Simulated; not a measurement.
# Cu4S8Sm4, r2SCAN: a self-consistent calculation at fixed positions

Program: an electronic-structure code (development build), plane waves with its own PAW datasets. The cell matches entry 7222566 of the Crystallography Open Database, at 1.027 times its volume per atom.

## Input

Lengths are in Å, energies in eV and positions fractional. Keys for the starting density, mixing and convergence are left out.

```yaml
crystal:
  lattice:
    - [6.52931838, 0.0, 0.0]
    - [0.0, 7.17101225, 0.0]
    - [-0.99964425, 0.0, 6.76709113]
  atoms:
    - { symbol: Cu, position: [0.41213, 0.15632, 0.43792] }
    - { symbol: Cu, position: [0.58787, 0.65632, 0.06208] }
    - { symbol: Cu, position: [0.58787, 0.84368, 0.56208] }
    - { symbol: Cu, position: [0.41213, 0.34368, 0.93792] }
    - { symbol: S, position: [0.41032, 0.6154, 0.7179] }
    - { symbol: S, position: [0.58968, 0.1154, 0.7821] }
    - { symbol: S, position: [0.58968, 0.3846, 0.2821] }
    - { symbol: S, position: [0.41032, 0.8846, 0.2179] }
    - { symbol: S, position: [0.078, 0.22796, 0.5] }
    - { symbol: S, position: [0.922, 0.72796, 0.0] }
    - { symbol: S, position: [0.922, 0.77204, 0.5] }
    - { symbol: S, position: [0.078, 0.27204, 0.0] }
    - { symbol: Sm, position: [0.80692, 0.05128, 0.19726] }
    - { symbol: Sm, position: [0.19308, 0.55128, 0.30274] }
    - { symbol: Sm, position: [0.19308, 0.94872, 0.80274] }
    - { symbol: Sm, position: [0.80692, 0.44872, 0.69726] }
kpoints:
  mp_grid: { grid: [3, 3, 3], shift: [0.0, 0.0, 0.5] }
magnetization:
  spin_polarized: false
scf:
  occupations: { method: fermi_dirac }
  lower_state_search: standard
hamiltonian:
  pseudopotentials: { kind: paw }
  xc: r2scan
basis:
  ecutwfc: 500
```

## Result

- Free energy: -66808.3868 eV per cell, -4175.5242 eV per atom (its zero depends on the PAW datasets)
- Energy extrapolated to zero smearing: -66807.9250 eV per cell
- Valence electrons: 188
- k-points at the start of the run: 10
- Spin: not polarised

Electrons near each atom are the smooth valence density's integral over a sphere (radii in Å: Cu 1.40, S 1.32, Sm 1.40). The spheres may overlap, only waves up to 11 Å⁻¹ are summed, and the values aren't ionic charges.

| Atom | Electrons |
|---|---|
| Cu 1 | 18.59 |
| Cu 2 | 18.59 |
| Cu 3 | 18.59 |
| Cu 4 | 18.59 |
| S 5 | 5.44 |
| S 6 | 5.44 |
| S 7 | 5.44 |
| S 8 | 5.44 |
| S 9 | 5.46 |
| S 10 | 5.46 |
| S 11 | 5.46 |
| S 12 | 5.46 |
| Sm 13 | 13.61 |
| Sm 14 | 13.61 |
| Sm 15 | 13.61 |
| Sm 16 | 13.61 |

Long-wave Fourier components of the smooth valence density, as its integral over the cell times exp(-iG·r), in electrons:

| h k l | d, Å | Re | Im |
|---|---|---|---|
| 1 0 0 | 6.459 | -40.7 | 0.00 |
| 0 1 1 | 4.922 | -19.7 | 0.00 |
| 0 1 -1 | 4.922 | -19.7 | 0.00 |
| 1 1 0 | 4.799 | -17.4 | 0.00 |
| 1 -1 0 | 4.799 | 17.4 | 0.00 |
| 1 1 -1 | 4.132 | 5.53 | 0.00 |
| 1 -1 -1 | 4.132 | 5.53 | 0.00 |
| 1 1 1 | 3.728 | 50.6 | 0.00 |
| 1 -1 1 | 3.728 | 50.6 | 0.00 |
| 0 2 0 | 3.586 | -3.64 | 0.00 |
| 0 0 2 | 3.384 | 14.3 | 0.00 |
| 2 0 0 | 3.230 | 11.1 | 0.00 |
| 1 0 -2 | 3.195 | -67.2 | 0.00 |
| 0 2 1 | 3.168 | -30.3 | 0.00 |

This state isn't known to be the ground state.
